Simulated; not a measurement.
# Al2HgSe4, a composed functional: a self-consistent calculation at fixed positions

Program: an electronic-structure code (development build), plane waves with its own PAW datasets. The cell is strained, with displaced atoms. It was generated, and needn't be a real material.

## Input

Lengths are in Å, energies in eV and positions fractional. Keys for the starting density, mixing and convergence are left out.

```yaml
crystal:
  lattice:
    - [0.05368, 5.612649, 0.116316]
    - [5.62421, 0.05368, -0.009636]
    - [2.84801, 2.723736, -5.276567]
  atoms:
    - { symbol: Al, position: [0.754347, 0.253798, 0.493099] }
    - { symbol: Hg, position: [0.002067, 0.000103, 0.004646] }
    - { symbol: Se, position: [0.40335, 0.413529, 0.72367] }
    - { symbol: Se, position: [0.582326, 0.124274, 0.277957] }
    - { symbol: Se, position: [0.86762, 0.866856, 0.721551] }
    - { symbol: Se, position: [0.133703, 0.605061, 0.276205] }
    - { symbol: Al, position: [0.506431, 0.494357, 0.990021] }
kpoints:
  mp_grid: { grid: [4, 4, 4], shift: [0.0, 0.5, 0.5] }
magnetization:
  spin_polarized: false
scf:
  occupations: { method: cold, width: 0.2057 }
  lower_state_search: "off"
hamiltonian:
  pseudopotentials: { kind: paw }
  xc:
    exchange: { pbe: { weight: 1.0, kappa: 1.095, mu: 0.1736 } }
    correlation: lda
basis:
  ecutwfc: 420
```

## Result

- Free energy: -36872.9605 eV per cell, -5267.5658 eV per atom (its zero depends on the PAW datasets)
- Energy extrapolated to zero smearing: -36872.9605 eV per cell
- Valence electrons: 90
- k-points at the start of the run: 32
- Spin: not polarised

Electrons near each atom are the smooth valence density's integral over a sphere (radii in Å: Al 1.40, Hg 1.40, Se 1.40). The spheres may overlap, only waves up to 11 Å⁻¹ are summed, and the values aren't ionic charges.

| Atom | Electrons |
|---|---|
| Al 1 | 2.41 |
| Hg 2 | 18.71 |
| Se 3 | 15.27 |
| Se 4 | 15.28 |
| Se 5 | 15.27 |
| Se 6 | 15.23 |
| Al 7 | 2.46 |

Long-wave Fourier components of the smooth valence density, as its integral over the cell times exp(-iG·r), in electrons:

| h k l | d, Å | Re | Im |
|---|---|---|---|
| 0 0 1 | 5.327 | 7.37 | -0.45 |
| 1 0 0 | 5.049 | 10.3 | 0.28 |
| 0 1 1 | 4.981 | 11.1 | -0.91 |
| 0 1 0 | 4.965 | 11.3 | 0.27 |
| 1 0 1 | 4.880 | 10.1 | -1.56 |
| 1 1 1 | 4.010 | 15.8 | -0.79 |
| 1 -1 0 | 3.933 | 15.5 | -0.55 |
| 1 1 0 | 3.245 | 14.3 | 44.4 |
| 1 -1 -1 | 3.213 | 15.9 | -44.3 |
| 1 1 2 | 3.163 | 14.4 | -44.6 |
| 1 -1 1 | 3.117 | 12.3 | 43.2 |
| 1 0 -1 | 3.058 | 17.4 | -0.71 |
| 0 1 2 | 3.008 | 16.5 | -2.20 |
| 0 1 -1 | 2.997 | 15.8 | 1.58 |

This state isn't known to be the ground state.
